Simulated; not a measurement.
# OsKCsO6H4, a composed functional: a self-consistent calculation at fixed positions

Program: an electronic-structure code (development build), plane waves with its own PAW datasets. The cell is a crystal's, with a point defect. It was generated, and needn't be a real material.

## Input

Lengths are in Å, energies in eV and positions fractional. Keys for the starting density, mixing and convergence are left out.

```yaml
crystal:
  lattice:
    - [-0.051062, 5.792553, -0.001765]
    - [5.661792, -0.051062, -0.044954]
    - [2.84326, 2.872233, -4.932761]
  atoms:
    - { symbol: Os, position: [0.508952, 0.500203, 0.988405] }
    - { symbol: K, position: [0.245443, 0.747744, 0.499646] }
    - { symbol: Cs, position: [0.755106, 0.263849, 0.497183] }
    - { symbol: O, position: [0.321426, 0.322437, 0.367319] }
    - { symbol: O, position: [0.676251, 0.680775, 0.634576] }
    - { symbol: O, position: [0.753092, 0.748641, 0.994578] }
    - { symbol: O, position: [0.750575, 0.248962, 0.002191] }
    - { symbol: O, position: [0.237016, 0.246256, 0.010876] }
    - { symbol: O, position: [0.245631, 0.749497, 0.00442] }
    - { symbol: H, position: [0.861923, 0.870247, 0.010847] }
    - { symbol: H, position: [0.867673, 0.123211, 0.002754] }
    - { symbol: H, position: [0.11591, 0.112159, 0.005515] }
    - { symbol: H, position: [0.120988, 0.871619, 0.00068] }
kpoints:
  mp_grid: { grid: [4, 4, 4], shift: [0.5, 0.0, 0.5] }
magnetization:
  spin_polarized: false
scf:
  occupations: { method: fermi_dirac }
  lower_state_search: "off"
hamiltonian:
  pseudopotentials: { kind: paw }
  xc: { exchange: r2scan, correlation: pbe }
total_charge: 2
basis:
  ecutwfc: 500
```

## Result

- Free energy: -22104.3342 eV per cell, -1700.3334 eV per atom (its zero depends on the PAW datasets)
- Energy extrapolated to zero smearing: -22104.3058 eV per cell
- Valence electrons: 72
- k-points at the start of the run: 32
- Spin: not polarised

Electrons near each atom are the smooth valence density's integral over a sphere (radii in Å: Os 1.40, K 1.40, Cs 1.40, O 0.95, H 0.66). The spheres may overlap, only waves up to 11 Å⁻¹ are summed, and the values aren't ionic charges.

| Atom | Electrons |
|---|---|
| Os 1 | 15.27 |
| K 2 | 7.78 |
| Cs 3 | 6.65 |
| O 4 | 5.53 |
| O 5 | 5.66 |
| O 6 | 5.76 |
| O 7 | 5.76 |
| O 8 | 5.70 |
| O 9 | 5.71 |
| H 10 | 0.96 |
| H 11 | 0.97 |
| H 12 | 0.85 |
| H 13 | 0.94 |

Long-wave Fourier components of the smooth valence density, as its integral over the cell times exp(-iG·r), in electrons:

| h k l | d, Å | Re | Im |
|---|---|---|---|
| 1 0 1 | 4.990 | -14.6 | 0.99 |
| 1 0 0 | 4.987 | -13.9 | -0.42 |
| 0 1 1 | 4.938 | -14.2 | -1.87 |
| 0 0 1 | 4.909 | 16.6 | 0.29 |
| 0 1 0 | 4.871 | -15.3 | 1.29 |
| 1 -1 0 | 4.085 | 11.0 | -0.70 |
| 1 1 1 | 4.013 | 11.1 | -0.04 |
| 1 -1 -1 | 3.157 | 12.3 | -1.04 |
| 1 1 2 | 3.125 | 11.8 | 0.54 |
| 1 -1 1 | 3.123 | 12.1 | 0.46 |
| 1 1 0 | 3.089 | 12.5 | -0.87 |
| 2 0 1 | 2.896 | 6.97 | -0.54 |
| 0 1 2 | 2.853 | 0.33 | 0.82 |
| 1 0 2 | 2.850 | 0.86 | -2.90 |

This state isn't known to be the ground state.
